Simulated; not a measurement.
# FeTi2Se4, a composed functional: a self-consistent calculation at fixed positions

Program: an electronic-structure code (development build), plane waves with its own PAW datasets. The cell is a known structure type with other elements put in, at an estimated volume. It was generated, and needn't be a real material.

## Input

Lengths are in Å, energies in eV and positions fractional. Keys for the starting density, mixing and convergence are left out.

```yaml
crystal:
  lattice:
    - [0.0, 3.60371, 0.0]
    - [6.241747, 0.0, 0.0]
    - [-3.109938, 1.801855, -6.263755]
  atoms:
    - { symbol: Fe, position: [0.0, 0.0, 0.0] }
    - { symbol: Ti, position: [0.25, 0.75, 0.5] }
    - { symbol: Ti, position: [0.75, 0.25, 0.5] }
    - { symbol: Se, position: [0.375, 0.95833, 0.25] }
    - { symbol: Se, position: [0.625, 0.04167, 0.75] }
    - { symbol: Se, position: [0.875, 0.45833, 0.25] }
    - { symbol: Se, position: [0.125, 0.54167, 0.75] }
kpoints:
  mp_grid: { grid: [5, 3, 3], shift: [0.0, 0.0, 0.5] }
magnetization:
  spin_polarized: false
scf:
  occupations: { method: fermi_dirac, width: 0.0942 }
  lower_state_search: "off"
hamiltonian:
  pseudopotentials: { kind: paw }
  xc:
    exchange: { pbe: { weight: 1.0, kappa: 0.589, mu: 0.1916 } }
    correlation: { pbe: { weight: 1.0, beta: 0.0569 } }
basis:
  ecutwfc: 420
```

## Result

- Free energy: -31273.6577 eV per cell, -4467.6654 eV per atom (its zero depends on the PAW datasets)
- Energy extrapolated to zero smearing: -31273.5523 eV per cell
- Valence electrons: 104
- k-points at the start of the run: 23
- Spin: not polarised

Electrons near each atom are the smooth valence density's integral over a sphere (radii in Å: Fe 1.40, Ti 1.40, Se 1.40). The spheres may overlap, only waves up to 11 Å⁻¹ are summed, and the values aren't ionic charges.

| Atom | Electrons |
|---|---|
| Fe 1 | 15.45 |
| Ti 2 | 10.93 |
| Ti 3 | 10.93 |
| Se 4 | 15.11 |
| Se 5 | 15.11 |
| Se 6 | 15.05 |
| Se 7 | 15.05 |

Long-wave Fourier components of the smooth valence density, as its integral over the cell times exp(-iG·r), in electrons:

| h k l | d, Å | Re | Im |
|---|---|---|---|
| 0 0 1 | 6.264 | -6.16 | 0.00 |
| 0 1 0 | 5.591 | 14.2 | 0.00 |
| 0 1 -1 | 5.583 | 14.3 | 0.00 |
| 0 1 1 | 3.474 | 12.3 | 0.00 |
| 0 1 -2 | 3.468 | 12.3 | 0.00 |
| 1 0 0 | 3.463 | 12.3 | 0.00 |
| 1 0 1 | 3.463 | 12.3 | 0.00 |
| 0 0 2 | 3.132 | -18.1 | 0.00 |
| 1 1 0 | 3.121 | 4.34 | 0.00 |
| 1 -1 1 | 3.121 | 4.34 | 0.00 |
| 0 2 -1 | 3.121 | 4.33 | 0.00 |
| 0 2 0 | 2.795 | 33.2 | 0.00 |
| 1 1 1 | 2.794 | -38.5 | 0.00 |
| 1 -1 0 | 2.794 | -38.5 | 0.00 |

This state isn't known to be the ground state.
